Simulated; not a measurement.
# Fe2O6Y2, PBE +U: a self-consistent calculation at fixed positions

Program: an electronic-structure code (development build), plane waves with its own PAW datasets. The cell is a known structure type with other elements put in, at an estimated volume. It was generated, and needn't be a real material.

## Input

Lengths are in Å, energies in eV and positions fractional. Keys for the starting density, mixing and convergence are left out.

```yaml
crystal:
  lattice:
    - [4.04302619, 0.0, 0.0]
    - [0.0, 4.04302619, 0.0]
    - [0.0, 0.0, 8.08605238]
  atoms:
    - { symbol: Fe, position: [0.0, 0.0, 0.0], spin: 5.0 }
    - { symbol: Fe, position: [0.0, 0.0, 0.5], spin: -5.0 }
    - { symbol: O, position: [0.5, 0.0, 0.0] }
    - { symbol: O, position: [0.5, 0.0, 0.5] }
    - { symbol: O, position: [0.0, 0.5, 0.0] }
    - { symbol: O, position: [0.0, 0.5, 0.5] }
    - { symbol: O, position: [0.0, 0.0, 0.25] }
    - { symbol: O, position: [0.0, 0.0, 0.75] }
    - { symbol: "Y", position: [0.5, 0.5, 0.25] }
    - { symbol: "Y", position: [0.5, 0.5, 0.75] }
kpoints:
  mp_grid: { grid: [5, 5, 3], shift: [0.5, 0.5, 0.5] }
magnetization:
  spin_polarized: true
scf:
  occupations: { method: fermi_dirac, width: 0.0111 }
hamiltonian:
  pseudopotentials: { kind: paw }
  xc: pbe
  hubbard:
    projectors: all-electron-ortho-atomic
    sites: [{ species: Fe, l: d, u_eff: 4.66 }]
basis:
  ecutwfc: 420
```

## Result

- Free energy: -20064.0427 eV per cell, -2006.4043 eV per atom (its zero depends on the PAW datasets)
- Energy extrapolated to zero smearing: -20064.0427 eV per cell
- Valence electrons: 90
- k-points at the start of the run: 12
- Spin: collinear
- Total spin moment of the cell: about 0.0 μB

Electrons near each atom are the smooth valence density's integral over a sphere (radii in Å: Fe 1.40, O 0.95, Y 1.40). The spheres may overlap, only waves up to 11 Å⁻¹ are summed, and the values aren't ionic charges. The spin moments are the program's own, from other spheres that don't overlap.

| Atom | Electrons | Spin moment, μB |
|---|---|---|
| Fe 1 | 15.77 | 3.96 |
| Fe 2 | 15.77 | -3.96 |
| O 3 | 5.64 | 0.17 |
| O 4 | 5.64 | -0.17 |
| O 5 | 5.64 | 0.17 |
| O 6 | 5.64 | -0.17 |
| O 7 | 5.64 | 0.00 |
| O 8 | 5.64 | 0.00 |
| Y 9 | 8.46 | 0.00 |
| Y 10 | 8.46 | 0.00 |

Long-wave Fourier components of the smooth valence density, as the integral over the cell of the density times exp(-iG·r), in electrons:

| h k l | d, Å | Re | Im |
|---|---|---|---|
| 0 0 2 | 4.043 | 22.5 | 0.00 |
| 0 1 0 | 4.043 | 22.4 | 0.00 |
| 1 0 0 | 4.043 | 22.4 | 0.00 |
| 0 1 2 | 2.859 | 22.6 | 0.00 |
| 0 1 -2 | 2.859 | 22.6 | 0.00 |
| 1 0 2 | 2.859 | 22.6 | 0.00 |
| 1 0 -2 | 2.859 | 22.6 | 0.00 |
| 1 1 0 | 2.859 | 22.6 | 0.00 |
| 1 -1 0 | 2.859 | 22.6 | 0.00 |
| 1 1 2 | 2.334 | -10.4 | 0.00 |
| 1 1 -2 | 2.334 | -10.4 | 0.00 |
| 1 -1 2 | 2.334 | -10.4 | 0.00 |
| 1 -1 -2 | 2.334 | -10.4 | 0.00 |
| 0 0 4 | 2.022 | 40.9 | 0.00 |

This state isn't known to be the ground state.
